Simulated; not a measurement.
# Ti2Sb2, PBE: a self-consistent calculation at fixed positions

Program: an electronic-structure code (development build), plane waves with its own PAW datasets. The cell is a known structure type with other elements put in, at an estimated volume. It was generated, and needn't be a real material.

## Input

Lengths are in Å, energies in eV and positions fractional. Keys for the starting density, mixing and convergence are left out.

```yaml
crystal:
  lattice:
    - [5.68637197, 2.84318598, 2.84318598]
    - [2.84318598, 5.68637197, 2.84318598]
    - [2.84318598, 2.84318598, 5.68637197]
  symmetry: { detect: false, time_reversal: true }
  atoms:
    - { symbol: Ti, position: [0.0, 0.0, 0.0], spin: 1.0 }
    - { symbol: Ti, position: [0.5, 0.5, 0.5], spin: -1.0 }
    - { symbol: Sb, position: [0.25, 0.25, 0.25] }
    - { symbol: Sb, position: [0.75, 0.75, 0.75] }
kpoints:
  mp_grid: { grid: [5, 5, 5], shift: [0.0, 0.0, 0.0] }
magnetization:
  spin_polarized: true
scf:
  occupations: { method: fermi_dirac, width: 0.0188 }
hamiltonian:
  pseudopotentials: { kind: paw }
  xc: pbe
basis:
  ecutwfc: 420
```

## Result

- Free energy: -17969.4869 eV per cell, -4492.3717 eV per atom (its zero depends on the PAW datasets)
- Energy extrapolated to zero smearing: -17969.4836 eV per cell
- Valence electrons: 54
- k-points at the start of the run: 63
- Spin: collinear
- Total spin moment of the cell: about -0.3 μB

Electrons near each atom are the smooth valence density's integral over a sphere (radii in Å: Ti 1.40, Sb 1.40). The spheres may overlap, only waves up to 11 Å⁻¹ are summed, and the values aren't ionic charges. The spin moments are the program's own, from other spheres that don't overlap.

| Atom | Electrons | Spin moment, μB |
|---|---|---|
| Ti 1 | 10.71 | 0.38 |
| Ti 2 | 10.72 | -0.62 |
| Sb 3 | 13.31 | 0.00 |
| Sb 4 | 13.31 | 0.00 |

Long-wave Fourier components of the smooth valence density, as the integral over the cell of the density times exp(-iG·r), in electrons:

| h k l | d, Å | Re | Im |
|---|---|---|---|
| 0 1 1 | 3.283 | -3.61 | 0.00 |
| 1 1 0 | 3.283 | -3.61 | 0.00 |
| 1 0 1 | 3.283 | -3.61 | 0.00 |
| 2 2 2 | 3.283 | -3.62 | 0.00 |
| 1 2 1 | 2.843 | 30.8 | 0.00 |
| 1 1 2 | 2.843 | 30.8 | 0.00 |
| 2 1 1 | 2.843 | 30.8 | 0.00 |
| 0 1 -1 | 2.010 | 21.5 | 0.00 |
| 1 0 -1 | 2.010 | 21.5 | 0.00 |
| 1 -1 0 | 2.010 | 21.5 | 0.00 |
| 2 3 3 | 2.010 | 21.5 | 0.00 |
| 3 3 2 | 2.010 | 21.5 | 0.00 |
| 3 2 3 | 2.010 | 21.5 | 0.00 |
| 0 0 2 | 1.714 | -1.68 | 0.00 |

This state isn't known to be the ground state.
